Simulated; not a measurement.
# Cu2Si2NbBaF2, r2SCAN: a self-consistent calculation at fixed positions

Program: an electronic-structure code (development build), plane waves with its own PAW datasets. The cell is a stack of two films. It was generated, and needn't be a real material.

## Input

Lengths are in Å, energies in eV and positions fractional. Keys for the starting density, mixing and convergence are left out.

```yaml
crystal:
  lattice:
    - [5.037823, -0.081709, 0.055473]
    - [1.843931, -3.639369, 0.003177]
    - [0.086336, 0.034437, 7.547257]
  atoms:
    - { symbol: Cu, position: [0.38944, 0.893191, 0.121127], spin: 1.0 }
    - { symbol: Cu, position: [0.52041, 0.342857, 0.361406], spin: 1.0 }
    - { symbol: Si, position: [0.318492, 0.93549, 0.418965] }
    - { symbol: Si, position: [0.596854, 0.30147, 0.062314] }
    - { symbol: Nb, position: [0.948674, 0.618909, 0.242562], spin: 1.0 }
    - { symbol: Ba, position: [0.514746, 0.355546, 0.708274] }
    - { symbol: F, position: [0.844315, 0.687331, 0.814171] }
    - { symbol: F, position: [0.175173, 0.032909, 0.593992] }
kpoints:
  mp_grid: { grid: [4, 5, 3], shift: [0.0, 0.0, 0.5] }
magnetization:
  spin_polarized: true
scf:
  occupations: { method: methfessel_paxton, width: 0.0654 }
hamiltonian:
  pseudopotentials: { kind: paw }
  xc: r2scan
basis:
  ecutwfc: 500
```

## Result

- Free energy: -26687.7618 eV per cell, -3335.9702 eV per atom (its zero depends on the PAW datasets)
- Energy extrapolated to zero smearing: -26687.7618 eV per cell
- Valence electrons: 83
- k-points at the start of the run: 31
- Spin: collinear
- Total spin moment of the cell: about 0.1 μB

Electrons near each atom are the smooth valence density's integral over a sphere (radii in Å: Cu 1.40, Si 1.40, Nb 1.40, Ba 1.40, F 0.96). The spheres may overlap, only waves up to 11 Å⁻¹ are summed, and the values aren't ionic charges. The spin moments are the program's own, from other spheres that don't overlap.

| Atom | Electrons | Spin moment, μB |
|---|---|---|
| Cu 1 | 18.96 | 0.01 |
| Cu 2 | 19.20 | 0.01 |
| Si 3 | 5.88 | 0.00 |
| Si 4 | 3.60 | 0.00 |
| Nb 5 | 11.02 | 0.06 |
| Ba 6 | 7.52 | 0.00 |
| F 7 | 6.70 | 0.00 |
| F 8 | 6.96 | 0.00 |

Long-wave Fourier components of the smooth valence density, as its integral over the cell times exp(-iG·r), in electrons:

| h k l | d, Å | Re | Im |
|---|---|---|---|
| 0 0 1 | 7.546 | -2.81 | -22.9 |
| 1 0 0 | 4.456 | -22.7 | -5.93 |
| 1 0 1 | 3.878 | -4.08 | 13.6 |
| 1 1 0 | 3.803 | -0.08 | -1.66 |
| 1 0 -1 | 3.797 | 6.80 | -13.5 |
| 0 0 2 | 3.773 | -14.2 | -4.10 |
| 0 1 0 | 3.609 | -0.80 | 1.90 |
| 1 1 1 | 3.411 | -11.9 | -12.7 |
| 1 1 -1 | 3.382 | -12.4 | -11.1 |
| 0 1 -1 | 3.268 | 7.19 | 15.7 |
| 0 1 1 | 3.244 | 7.72 | 19.0 |
| 1 0 2 | 2.914 | -20.7 | -9.85 |
| 1 0 -2 | 2.845 | 13.4 | -6.06 |
| 1 1 2 | 2.693 | -20.4 | -3.24 |

This state isn't known to be the ground state.
